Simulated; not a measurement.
# Hg2I6Cs2, r2SCAN: a self-consistent calculation at fixed positions

Program: an electronic-structure code (development build), plane waves with its own PAW datasets. The cell is a known structure type with other elements put in, then strained and with its atoms displaced. It was generated, and needn't be a real material.

## Input

Lengths are in Å, energies in eV and positions fractional. Keys for the starting density, mixing and convergence are left out.

```yaml
crystal:
  lattice:
    - [-0.10171, 8.260562, 0.026045]
    - [8.244688, -0.10171, -0.060758]
    - [4.115833, 4.060417, -5.978153]
  atoms:
    - { symbol: Hg, position: [0.01542, 0.005144, 0.990533] }
    - { symbol: Hg, position: [0.510048, 0.502375, 0.998217] }
    - { symbol: I, position: [0.218688, 0.2335, 0.003781] }
    - { symbol: I, position: [0.241307, 0.767372, 0.977295] }
    - { symbol: I, position: [0.766194, 0.753838, 0.021551] }
    - { symbol: I, position: [0.77672, 0.237977, 0.001524] }
    - { symbol: I, position: [0.724081, 0.722044, 0.564694] }
    - { symbol: I, position: [0.27907, 0.27186, 0.435011] }
    - { symbol: Cs, position: [0.753435, 0.24895, 0.512975] }
    - { symbol: Cs, position: [0.245185, 0.741883, 0.502055] }
kpoints:
  mp_grid: { grid: [3, 3, 3], shift: [0.5, 0.0, 0.0] }
magnetization:
  spin_polarized: false
scf:
  occupations: { method: fermi_dirac }
  lower_state_search: "off"
hamiltonian:
  pseudopotentials: { kind: paw }
  xc: r2scan
basis:
  ecutwfc: 500
```

## Result

- Free energy: -84203.8703 eV per cell, -8420.3870 eV per atom (its zero depends on the PAW datasets)
- Energy extrapolated to zero smearing: -84203.8683 eV per cell
- Valence electrons: 160
- k-points at the start of the run: 14
- Spin: not polarised

Electrons near each atom are the smooth valence density's integral over a sphere (radii in Å: Hg 1.40, I 1.40, Cs 1.40). The spheres may overlap, only waves up to 11 Å⁻¹ are summed, and the values aren't ionic charges.

| Atom | Electrons |
|---|---|
| Hg 1 | 18.70 |
| Hg 2 | 18.63 |
| I 3 | 15.19 |
| I 4 | 15.16 |
| I 5 | 15.15 |
| I 6 | 15.16 |
| I 7 | 15.15 |
| I 8 | 15.15 |
| Cs 9 | 6.66 |
| Cs 10 | 6.66 |

Long-wave Fourier components of the smooth valence density, as its integral over the cell times exp(-iG·r), in electrons:

| h k l | d, Å | Re | Im |
|---|---|---|---|
| 0 1 1 | 6.827 | -2.64 | 0.26 |
| 1 0 0 | 6.808 | 2.96 | -0.51 |
| 1 0 1 | 6.769 | 3.96 | 0.23 |
| 0 1 0 | 6.733 | -0.30 | -0.38 |
| 0 0 1 | 5.960 | 53.5 | 1.44 |
| 1 -1 0 | 5.907 | 51.4 | -1.12 |
| 1 1 1 | 5.763 | 51.6 | -2.30 |
| 1 -1 -1 | 4.227 | 17.3 | 3.03 |
| 1 -1 1 | 4.165 | 17.4 | -3.15 |
| 1 1 2 | 4.156 | 18.7 | 1.38 |
| 1 1 0 | 4.131 | 16.5 | -7.09 |
| 2 0 1 | 4.129 | 17.0 | -3.88 |
| 0 2 1 | 4.121 | 15.0 | -0.12 |
| 0 1 2 | 3.600 | 16.2 | 0.82 |

This state isn't known to be the ground state.
